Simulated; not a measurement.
# Cu4Hg2S4, r2SCAN: a self-consistent calculation at fixed positions

Program: an electronic-structure code (development build), plane waves with its own PAW datasets. The cell is a known structure type with other elements put in, then strained and with its atoms displaced. It was generated, and needn't be a real material.

## Input

Lengths are in Å, energies in eV and positions fractional. Keys for the starting density, mixing and convergence are left out.

```yaml
crystal:
  lattice:
    - [3.806138, -0.012758, 0.07759]
    - [-0.025283, 7.536805, -0.020214]
    - [-1.704643, -0.009763, 5.917733]
  atoms:
    - { symbol: Cu, position: [0.614681, 0.152393, 0.412126] }
    - { symbol: Cu, position: [0.375301, 0.654603, 0.098562] }
    - { symbol: Cu, position: [0.373947, 0.846926, 0.594611] }
    - { symbol: Cu, position: [0.61172, 0.345122, 0.901386] }
    - { symbol: Hg, position: [0.000588, 0.003565, 0.999775] }
    - { symbol: Hg, position: [0.010652, 0.5032, 0.501789] }
    - { symbol: S, position: [0.195711, 0.364738, 0.230722] }
    - { symbol: S, position: [0.789387, 0.87294, 0.257662] }
    - { symbol: S, position: [0.801612, 0.624768, 0.766299] }
    - { symbol: S, position: [0.219076, 0.131567, 0.734599] }
kpoints:
  mp_grid: { grid: [5, 3, 3], shift: [0.5, 0.5, 0.5] }
magnetization:
  spin_polarized: false
scf:
  occupations: { method: fermi_dirac, width: 0.0284 }
  lower_state_search: "off"
hamiltonian:
  pseudopotentials: { kind: paw }
  xc: r2scan
basis:
  ecutwfc: 500
```

## Result

- Free energy: -57803.6010 eV per cell, -5780.3601 eV per atom (its zero depends on the PAW datasets)
- Energy extrapolated to zero smearing: -57803.6010 eV per cell
- Valence electrons: 140
- k-points at the start of the run: 23
- Spin: not polarised

Electrons near each atom are the smooth valence density's integral over a sphere (radii in Å: Cu 1.40, Hg 1.40, S 1.32). The spheres may overlap, only waves up to 11 Å⁻¹ are summed, and the values aren't ionic charges.

| Atom | Electrons |
|---|---|
| Cu 1 | 18.34 |
| Cu 2 | 18.36 |
| Cu 3 | 18.32 |
| Cu 4 | 18.44 |
| Hg 5 | 18.95 |
| Hg 6 | 18.95 |
| S 7 | 5.54 |
| S 8 | 5.59 |
| S 9 | 5.58 |
| S 10 | 5.58 |

Long-wave Fourier components of the smooth valence density, as its integral over the cell times exp(-iG·r), in electrons:

| h k l | d, Å | Re | Im |
|---|---|---|---|
| 0 1 0 | 7.537 | 0.41 | -0.36 |
| 0 0 1 | 5.951 | -0.52 | 0.84 |
| 0 1 -1 | 4.682 | -1.61 | -0.19 |
| 0 1 1 | 4.659 | 0.74 | -0.48 |
| 0 2 0 | 3.768 | 5.85 | -1.31 |
| 1 0 0 | 3.679 | -13.6 | -2.80 |
| 1 0 -1 | 3.566 | 0.92 | 1.20 |
| 1 -1 0 | 3.316 | -26.0 | -0.44 |
| 1 1 0 | 3.296 | 25.0 | 2.13 |
| 1 -1 -1 | 3.229 | 25.3 | 0.76 |
| 1 1 -1 | 3.218 | 26.7 | -1.16 |
| 0 2 -1 | 3.191 | 19.6 | 0.37 |
| 0 2 1 | 3.176 | -20.3 | 0.58 |
| 0 0 2 | 2.976 | 36.0 | -1.09 |

This state isn't known to be the ground state.
